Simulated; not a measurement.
# Sb4S8, r2SCAN: a self-consistent calculation at fixed positions

Program: an electronic-structure code (development build), plane waves with its own PAW datasets. The cell is a known structure type with other elements put in, then strained and with its atoms displaced. It was generated, and needn't be a real material.

## Input

Lengths are in Å, energies in eV and positions fractional. Keys for the starting density, mixing and convergence are left out.

```yaml
crystal:
  lattice:
    - [5.868772, 0.004613, 0.002567]
    - [0.004613, 5.868745, -0.000572]
    - [0.002567, -0.000572, 5.873342]
  atoms:
    - { symbol: Sb, position: [0.014041, 0.000863, 0.004615] }
    - { symbol: Sb, position: [0.500755, 0.019324, 0.490898] }
    - { symbol: Sb, position: [0.482665, 0.508582, 6.0e-06] }
    - { symbol: Sb, position: [0.991949, 0.511526, 0.484209] }
    - { symbol: S, position: [0.377286, 0.373594, 0.400794] }
    - { symbol: S, position: [0.113171, 0.623809, 0.893318] }
    - { symbol: S, position: [0.926192, 0.090722, 0.616155] }
    - { symbol: S, position: [0.596168, 0.892741, 0.096113] }
    - { symbol: S, position: [0.615137, 0.623014, 0.602668] }
    - { symbol: S, position: [0.873992, 0.380425, 0.088683] }
    - { symbol: S, position: [0.106949, 0.907727, 0.367265] }
    - { symbol: S, position: [0.384069, 0.138578, 0.891589] }
kpoints:
  mp_grid: { grid: [3, 3, 3], shift: [0.5, 0.5, 0.5] }
magnetization:
  spin_polarized: false
scf:
  occupations: { method: fermi_dirac, width: 0.0179 }
  lower_state_search: "off"
hamiltonian:
  pseudopotentials: { kind: paw }
  xc: r2scan
basis:
  ecutwfc: 500
```

## Result

- Free energy: -33231.9154 eV per cell, -2769.3263 eV per atom (its zero depends on the PAW datasets)
- Energy extrapolated to zero smearing: -33231.9120 eV per cell
- Valence electrons: 108
- k-points at the start of the run: 14
- Spin: not polarised

Electrons near each atom are the smooth valence density's integral over a sphere (radii in Å: Sb 1.40, S 1.32). The spheres may overlap, only waves up to 11 Å⁻¹ are summed, and the values aren't ionic charges.

| Atom | Electrons |
|---|---|
| Sb 1 | 13.57 |
| Sb 2 | 13.38 |
| Sb 3 | 13.45 |
| Sb 4 | 13.28 |
| S 5 | 5.75 |
| S 6 | 5.71 |
| S 7 | 5.68 |
| S 8 | 5.63 |
| S 9 | 5.62 |
| S 10 | 5.65 |
| S 11 | 5.84 |
| S 12 | 5.74 |

Long-wave Fourier components of the smooth valence density, as its integral over the cell times exp(-iG·r), in electrons:

| h k l | d, Å | Re | Im |
|---|---|---|---|
| 0 0 1 | 5.873 | 1.09 | -1.85 |
| 1 0 0 | 5.869 | 0.44 | -2.95 |
| 0 1 0 | 5.869 | 1.05 | -0.63 |
| 1 0 1 | 4.153 | -0.25 | -2.55 |
| 1 1 0 | 4.153 | -0.18 | 0.69 |
| 0 1 -1 | 4.152 | -0.04 | 1.38 |
| 0 1 1 | 4.151 | -0.47 | 0.34 |
| 1 0 -1 | 4.150 | -0.06 | -1.67 |
| 1 -1 0 | 4.147 | 2.21 | -2.54 |
| 1 1 1 | 3.392 | 28.5 | -0.64 |
| 1 1 -1 | 3.390 | 29.0 | -2.27 |
| 1 -1 1 | 3.389 | 25.0 | 4.67 |
| 1 -1 -1 | 3.386 | 26.2 | 0.82 |
| 0 0 2 | 2.937 | 38.9 | 2.41 |

This state isn't known to be the ground state.
